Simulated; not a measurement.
# Br4PdS2, PBE with spin-orbit coupling: a self-consistent calculation at fixed positions

Program: an electronic-structure code (development build), plane waves with its own PAW datasets. The cell is a known structure type with other elements put in, at an estimated volume. It was generated, and needn't be a real material.

## Input

Lengths are in Å, energies in eV and positions fractional. Keys for the starting density, mixing and convergence are left out.

```yaml
crystal:
  lattice:
    - [7.0823832, 0.0, 0.0]
    - [0.0, 7.0823832, 0.0]
    - [0.0, 0.0, 4.11904286]
  atoms:
    - { symbol: Br, position: [0.23323, 0.23323, 0.0] }
    - { symbol: Br, position: [0.76677, 0.23323, 0.0] }
    - { symbol: Br, position: [0.76677, 0.76677, 0.0] }
    - { symbol: Br, position: [0.23323, 0.76677, 0.0] }
    - { symbol: Pd, position: [0.0, 0.0, 0.0], spin: 1, spin_axis: [0.0, 0.0, 1.0] }
    - { symbol: S, position: [0.5, 0.0, 0.5] }
    - { symbol: S, position: [0.0, 0.5, 0.5] }
kpoints:
  mp_grid: { grid: [3, 3, 5], shift: [0.5, 0.5, 0.5] }
magnetization:
  noncollinear: true
  spin_orbit: true
scf:
  occupations: { method: fermi_dirac, width: 0.0213 }
hamiltonian:
  pseudopotentials: { kind: paw_fr }
  xc: pbe
basis:
  ecutwfc: 420
```

## Result

- Free energy: -19909.3722 eV per cell, -2844.1960 eV per atom (its zero depends on the PAW datasets)
- Energy extrapolated to zero smearing: -19909.3675 eV per cell
- Valence electrons: 58
- k-points at the start of the run: 9
- Spin: spinor wavefunctions
- Total spin moment of the cell: about (0.0, 0.0, 1.7) μB

Electrons near each atom are the smooth valence density's integral over a sphere (radii in Å: Br 1.40, Pd 1.40, S 1.32). The spheres may overlap, only waves up to 11 Å⁻¹ are summed, and the values aren't ionic charges. The spin moments are the program's own, under a smooth weight round each atom that overlaps its neighbours', so an atom can show some of a neighbour's spin and they needn't add up to the total.

| Atom | Electrons | Spin moment (x, y, z), μB |
|---|---|---|
| Br 1 | 6.00 | 0.00, 0.00, 0.08 |
| Br 2 | 6.00 | 0.00, 0.00, 0.08 |
| Br 3 | 6.00 | 0.00, 0.00, 0.08 |
| Br 4 | 6.00 | 0.00, 0.00, 0.08 |
| Pd 5 | 17.58 | 0.00, 0.00, 0.01 |
| S 6 | 4.75 | 0.00, 0.00, 0.44 |
| S 7 | 4.75 | 0.00, 0.00, 0.44 |

Long-wave Fourier components of the smooth valence density, as its integral over the cell times exp(-iG·r), in electrons:

| h k l | d, Å | Re | Im |
|---|---|---|---|
| 0 1 0 | 7.082 | 19.0 | 0.00 |
| 1 0 0 | 7.082 | 19.0 | 0.00 |
| 1 1 0 | 5.008 | 6.50 | 0.00 |
| 1 -1 0 | 5.008 | 6.50 | 0.00 |
| 0 0 1 | 4.119 | 23.5 | 0.00 |
| 0 1 1 | 3.561 | 14.6 | 0.00 |
| 0 1 -1 | 3.561 | 14.6 | 0.00 |
| 1 0 1 | 3.561 | 14.6 | 0.00 |
| 1 0 -1 | 3.561 | 14.6 | 0.00 |
| 0 2 0 | 3.541 | 5.12 | 0.00 |
| 2 0 0 | 3.541 | 5.12 | 0.00 |
| 1 1 1 | 3.181 | 17.6 | 0.00 |
| 1 1 -1 | 3.181 | 17.6 | 0.00 |
| 1 -1 1 | 3.181 | 17.6 | 0.00 |

This state isn't known to be the ground state.
